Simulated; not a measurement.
# KF6Sb, PBE: a self-consistent calculation at fixed positions

Program: an electronic-structure code (development build), plane waves with its own PAW datasets. The cell is a known structure type with other elements put in, at an estimated volume. It was generated, and needn't be a real material. It carries a charge of -1 e.

## Input

Lengths are in Å, energies in eV and positions fractional. Keys for the starting density, mixing and convergence are left out.

```yaml
crystal:
  lattice:
    - [0.0, 4.07056, 4.07056]
    - [4.07056, 0.0, 4.07056]
    - [4.07056, 4.07056, 0.0]
  atoms:
    - { symbol: K, position: [0.5, 0.5, 0.5], spin: 0.125 }
    - { symbol: F, position: [0.7971, 0.2029, 0.2029], spin: 0.125 }
    - { symbol: F, position: [0.2029, 0.7971, 0.2029], spin: 0.125 }
    - { symbol: F, position: [0.2029, 0.7971, 0.7971], spin: 0.125 }
    - { symbol: F, position: [0.7971, 0.2029, 0.7971], spin: 0.125 }
    - { symbol: F, position: [0.2029, 0.2029, 0.7971], spin: 0.125 }
    - { symbol: F, position: [0.7971, 0.7971, 0.2029], spin: 0.125 }
    - { symbol: Sb, position: [0.0, 0.0, 0.0], spin: 0.125 }
kpoints:
  mp_grid: { grid: [4, 4, 4], shift: [0.0, 0.0, 0.0] }
magnetization:
  spin_polarized: true
scf:
  occupations: { method: fermi_dirac, width: 0.0962 }
hamiltonian:
  pseudopotentials: { kind: paw }
  xc: pbe
basis:
  ecutwfc: 420
total_charge: -1.0
```

## Result

- Free energy: -12858.8116 eV per cell, -1607.3515 eV per atom (its zero depends on the PAW datasets)
- Energy extrapolated to zero smearing: -12858.7866 eV per cell
- Valence electrons: 67
- k-points at the start of the run: 8
- Spin: collinear, with every site's spin moment under 0.01 μB

Electrons near each atom are the smooth valence density's integral over a sphere (radii in Å: K 1.40, F 0.96, Sb 1.40). The spheres may overlap, only waves up to 11 Å⁻¹ are summed, and the values aren't ionic charges.

| Atom | Electrons |
|---|---|
| K 1 | 7.99 |
| F 2 | 7.01 |
| F 3 | 7.01 |
| F 4 | 7.01 |
| F 5 | 7.01 |
| F 6 | 7.01 |
| F 7 | 7.01 |
| Sb 8 | 19.21 |

Long-wave Fourier components of the smooth valence density, as the integral over the cell of the density times exp(-iG·r), in electrons:

| h k l | d, Å | Re | Im |
|---|---|---|---|
| 0 0 1 | 4.700 | 15.7 | 0.00 |
| 0 1 0 | 4.700 | 15.7 | 0.00 |
| 1 0 0 | 4.700 | 15.7 | 0.00 |
| 1 1 1 | 4.700 | 15.7 | 0.00 |
| 0 1 1 | 4.071 | 31.2 | 0.00 |
| 1 0 1 | 4.071 | 31.2 | 0.00 |
| 1 1 0 | 4.071 | 31.2 | 0.00 |
| 0 1 -1 | 2.878 | 6.30 | 0.00 |
| 1 0 -1 | 2.878 | 6.30 | 0.00 |
| 1 1 2 | 2.878 | 6.30 | 0.00 |
| 1 2 1 | 2.878 | 6.30 | 0.00 |
| 1 -1 0 | 2.878 | 6.30 | 0.00 |
| 2 1 1 | 2.878 | 6.30 | 0.00 |
| 0 1 2 | 2.455 | 1.49 | 0.00 |

This state isn't known to be the ground state.
